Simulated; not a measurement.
# IrO3Ca2, PBE with spin-orbit coupling: a self-consistent calculation at fixed positions

Program: an electronic-structure code (development build), plane waves with its own PAW datasets. The cell is a known structure type with other elements put in, at an estimated volume. It was generated, and needn't be a real material.

## Input

Lengths are in Å, energies in eV and positions fractional. Keys for the starting density, mixing and convergence are left out.

```yaml
crystal:
  lattice:
    - [2.451463, 2.311645, 0.0]
    - [2.451463, -2.311645, 0.0]
    - [1.557294, 0.0, -10.887632]
  atoms:
    - { symbol: Ir, position: [0.702, 0.702, 0.495], spin: 1, spin_axis: [0.65828, -0.74678, 0.09476] }
    - { symbol: O, position: [0.183, 0.183, 0.503] }
    - { symbol: O, position: [0.837, 0.837, 0.323] }
    - { symbol: Ca, position: [0.312, 0.312, 0.273] }
    - { symbol: Ca, position: [0.182, 0.182, 0.719] }
    - { symbol: O, position: [0.718, 0.718, 0.662] }
kpoints:
  mp_grid: { grid: [5, 5, 2], shift: [0.0, 0.0, 0.5] }
magnetization:
  noncollinear: true
  spin_orbit: true
scf:
  occupations: { method: gaussian, width: 0.2352 }
hamiltonian:
  pseudopotentials: { kind: paw_fr }
  xc: pbe
basis:
  ecutwfc: 420
```

## Result

- Free energy: -17303.8778 eV per cell, -2883.9796 eV per atom (its zero depends on the PAW datasets)
- Energy extrapolated to zero smearing: -17303.8159 eV per cell
- Valence electrons: 55
- k-points at the start of the run: 50
- Spin: spinor wavefunctions
- Total spin moment of the cell: about (0.0, 0.0, 0.0) μB

Electrons near each atom are the smooth valence density's integral over a sphere (radii in Å: Ir 1.40, O 0.95, Ca 1.40). The spheres may overlap, only waves up to 11 Å⁻¹ are summed, and the values aren't ionic charges. The spin moments are the program's own, under a smooth weight round each atom that overlaps its neighbours', so an atom can show some of a neighbour's spin and they needn't add up to the total.

| Atom | Electrons | Spin moment (x, y, z), μB |
|---|---|---|
| Ir 1 | 16.22 | 0.00, -0.01, 0.02 |
| O 2 | 5.52 | 0.00, 0.00, 0.00 |
| O 3 | 5.73 | 0.00, 0.00, 0.01 |
| Ca 4 | 8.53 | 0.00, 0.00, 0.00 |
| Ca 5 | 8.53 | 0.00, 0.00, 0.00 |
| O 6 | 5.77 | 0.00, 0.00, 0.01 |

Long-wave Fourier components of the smooth valence density, as its integral over the cell times exp(-iG·r), in electrons:

| h k l | d, Å | Re | Im |
|---|---|---|---|
| 0 0 1 | 10.888 | -31.0 | -0.75 |
| 0 0 2 | 5.444 | -1.13 | -0.61 |
| 0 0 3 | 3.629 | 0.10 | 1.11 |
| 1 0 0 | 3.348 | 0.45 | 3.66 |
| 0 1 0 | 3.348 | 0.45 | 3.66 |
| 1 0 1 | 3.291 | 0.48 | -6.44 |
| 0 1 1 | 3.291 | 0.48 | -6.44 |
| 1 0 -1 | 3.115 | 0.51 | -9.49 |
| 0 1 -1 | 3.115 | 0.51 | -9.49 |
| 1 0 2 | 2.985 | -2.56 | 11.5 |
| 0 1 2 | 2.985 | -2.56 | 11.5 |
| 0 1 -2 | 2.735 | -1.80 | 8.81 |
| 1 0 -2 | 2.735 | -1.80 | 8.81 |
| 0 0 4 | 2.722 | 17.7 | 0.99 |

This state isn't known to be the ground state.
